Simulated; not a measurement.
# MnF3, a composed functional: a self-consistent calculation at fixed positions

Program: an electronic-structure code (development build), plane waves with its own PAW datasets. The system is an isolated atom, molecule or cluster in a periodic box.

## Input

Lengths are in Å, energies in eV and positions fractional. Keys for the starting density, mixing and convergence are left out.

```yaml
crystal:
  lattice:
    - [8.774174, 0.0, 0.0]
    - [0.0, 10.804155, 0.0]
    - [0.0, 0.0, 10.375394]
  atoms:
    - { symbol: Mn, position: [0.491125374, 0.509135766, 0.548356491], spin: 4.5 }
    - { symbol: F, position: [0.46872482, 0.355688274, 0.628701113] }
    - { symbol: F, position: [0.437979827, 0.521885738, 0.370387018] }
    - { symbol: F, position: [0.562020173, 0.644311726, 0.629612982] }
kpoints:
  mp_grid: { grid: [1, 1, 1], shift: [0, 0, 0] }
magnetization:
  spin_polarized: true
scf:
  occupations: { method: fermi_dirac }
hamiltonian:
  pseudopotentials: { kind: paw }
  xc:
    exchange: pbe
    correlation: pbe
    exx: { coeff: 0.319, omega: 0.237 }
basis:
  ecutwfc: 420
```

## Result

- Free energy: -6321.4344 eV per cell, -1580.3586 eV per atom (its zero depends on the PAW datasets)
- Energy extrapolated to zero smearing: -6321.4344 eV per cell
- Valence electrons: 36
- k-points at the start of the run: 1
- Spin: collinear
- Total spin moment of the cell: about 4.0 μB

Electrons near each atom are the smooth valence density's integral over a sphere (radii in Å: Mn 1.40, F 0.96). The spheres may overlap, only waves up to 11 Å⁻¹ are summed, and the values aren't ionic charges. The spin moments are the program's own, from other spheres that don't overlap.

| Atom | Electrons | Spin moment, μB |
|---|---|---|
| Mn 1 | 14.51 | 3.27 |
| F 2 | 6.69 | 0.03 |
| F 3 | 6.66 | -0.04 |
| F 4 | 6.71 | 0.01 |

Long-wave Fourier components of the smooth valence density, as its integral over the cell times exp(-iG·r), in electrons:

| h k l | d, Å | Re | Im |
|---|---|---|---|
| 0 1 0 | 10.804 | -29.5 | 1.74 |
| 0 0 1 | 10.375 | -27.7 | 9.20 |
| 1 0 0 | 8.774 | -33.4 | -2.14 |
| 0 1 1 | 7.484 | 23.7 | -6.45 |
| 0 1 -1 | 7.484 | 22.7 | 3.76 |
| 1 1 0 | 6.811 | 24.7 | 1.25 |
| 1 -1 0 | 6.811 | 30.2 | 3.85 |
| 1 0 1 | 6.700 | 23.2 | -7.12 |
| 1 0 -1 | 6.700 | 28.5 | 10.4 |
| 1 1 1 | 5.694 | -18.3 | 1.66 |
| 1 1 -1 | 5.694 | -21.5 | -3.39 |
| 1 -1 1 | 5.694 | -20.7 | 4.52 |
| 1 -1 -1 | 5.694 | -26.4 | -10.4 |
| 0 2 0 | 5.402 | 15.5 | -3.23 |

This state isn't known to be the ground state.
